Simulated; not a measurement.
# Cu6As2Se8, r2SCAN: a self-consistent calculation at fixed positions

Program: an electronic-structure code (development build), plane waves with its own PAW datasets. The cell is a known structure type with other elements put in, at an estimated volume. It was generated, and needn't be a real material.

## Input

Lengths are in Å, energies in eV and positions fractional. Keys for the starting density, mixing and convergence are left out.

```yaml
crystal:
  lattice:
    - [7.806685, 0.0, 0.0]
    - [0.0, 6.783289, 0.0]
    - [0.0, 0.0, 6.486072]
  atoms:
    - { symbol: Cu, position: [0.0, 0.1514, 0.4983] }
    - { symbol: Cu, position: [0.5, 0.8486, 0.9983] }
    - { symbol: Cu, position: [0.2466, 0.3255, 0.9866] }
    - { symbol: Cu, position: [0.2534, 0.6745, 0.4866] }
    - { symbol: Cu, position: [0.7534, 0.3255, 0.9866] }
    - { symbol: Cu, position: [0.7466, 0.6745, 0.4866] }
    - { symbol: As, position: [0.0, 0.8268, 0.0] }
    - { symbol: As, position: [0.5, 0.1732, 0.5] }
    - { symbol: Se, position: [0.0, 0.8226, 0.6454] }
    - { symbol: Se, position: [0.5, 0.1774, 0.1454] }
    - { symbol: Se, position: [0.0, 0.1436, 0.1166] }
    - { symbol: Se, position: [0.5, 0.8564, 0.6166] }
    - { symbol: Se, position: [0.2598, 0.3364, 0.6188] }
    - { symbol: Se, position: [0.2402, 0.6636, 0.1188] }
    - { symbol: Se, position: [0.7402, 0.3364, 0.6188] }
    - { symbol: Se, position: [0.7598, 0.6636, 0.1188] }
kpoints:
  mp_grid: { grid: [3, 3, 3], shift: [0.0, 0.0, 0.5] }
magnetization:
  spin_polarized: false
scf:
  occupations: { method: fermi_dirac }
  lower_state_search: "off"
hamiltonian:
  pseudopotentials: { kind: paw }
  xc: r2scan
basis:
  ecutwfc: 500
```

## Result

- Free energy: -93343.8610 eV per cell, -5833.9913 eV per atom (its zero depends on the PAW datasets)
- Energy extrapolated to zero smearing: -93343.8505 eV per cell
- Valence electrons: 272
- k-points at the start of the run: 8
- Spin: not polarised

Electrons near each atom are the smooth valence density's integral over a sphere (radii in Å: Cu 1.40, As 1.40, Se 1.40). The spheres may overlap, only waves up to 11 Å⁻¹ are summed, and the values aren't ionic charges.

| Atom | Electrons |
|---|---|
| Cu 1 | 18.47 |
| Cu 2 | 18.47 |
| Cu 3 | 18.59 |
| Cu 4 | 18.59 |
| Cu 5 | 18.59 |
| Cu 6 | 18.59 |
| As 7 | 14.41 |
| As 8 | 14.41 |
| Se 9 | 15.22 |
| Se 10 | 15.22 |
| Se 11 | 15.24 |
| Se 12 | 15.24 |
| Se 13 | 15.20 |
| Se 14 | 15.20 |
| Se 15 | 15.20 |
| Se 16 | 15.20 |

Long-wave Fourier components of the smooth valence density, as its integral over the cell times exp(-iG·r), in electrons:

| h k l | d, Å | Re | Im |
|---|---|---|---|
| 0 1 0 | 6.783 | 1.49 | 0.00 |
| 1 1 0 | 5.120 | 0.00 | -0.83 |
| 1 -1 0 | 5.120 | 0.00 | 0.83 |
| 1 0 1 | 4.989 | -1.51 | 0.83 |
| 1 0 -1 | 4.989 | -1.51 | -0.83 |
| 0 1 1 | 4.688 | 2.74 | -7.20 |
| 0 1 -1 | 4.688 | -2.74 | -7.20 |
| 1 1 1 | 4.019 | -5.03 | -0.74 |
| 1 1 -1 | 4.019 | -5.03 | 0.74 |
| 1 -1 1 | 4.019 | -5.03 | -0.74 |
| 1 -1 -1 | 4.019 | -5.03 | 0.74 |
| 2 0 0 | 3.903 | -9.06 | 0.00 |
| 0 2 0 | 3.392 | -99.3 | 0.00 |
| 2 1 0 | 3.383 | 104 | 0.00 |

This state isn't known to be the ground state.
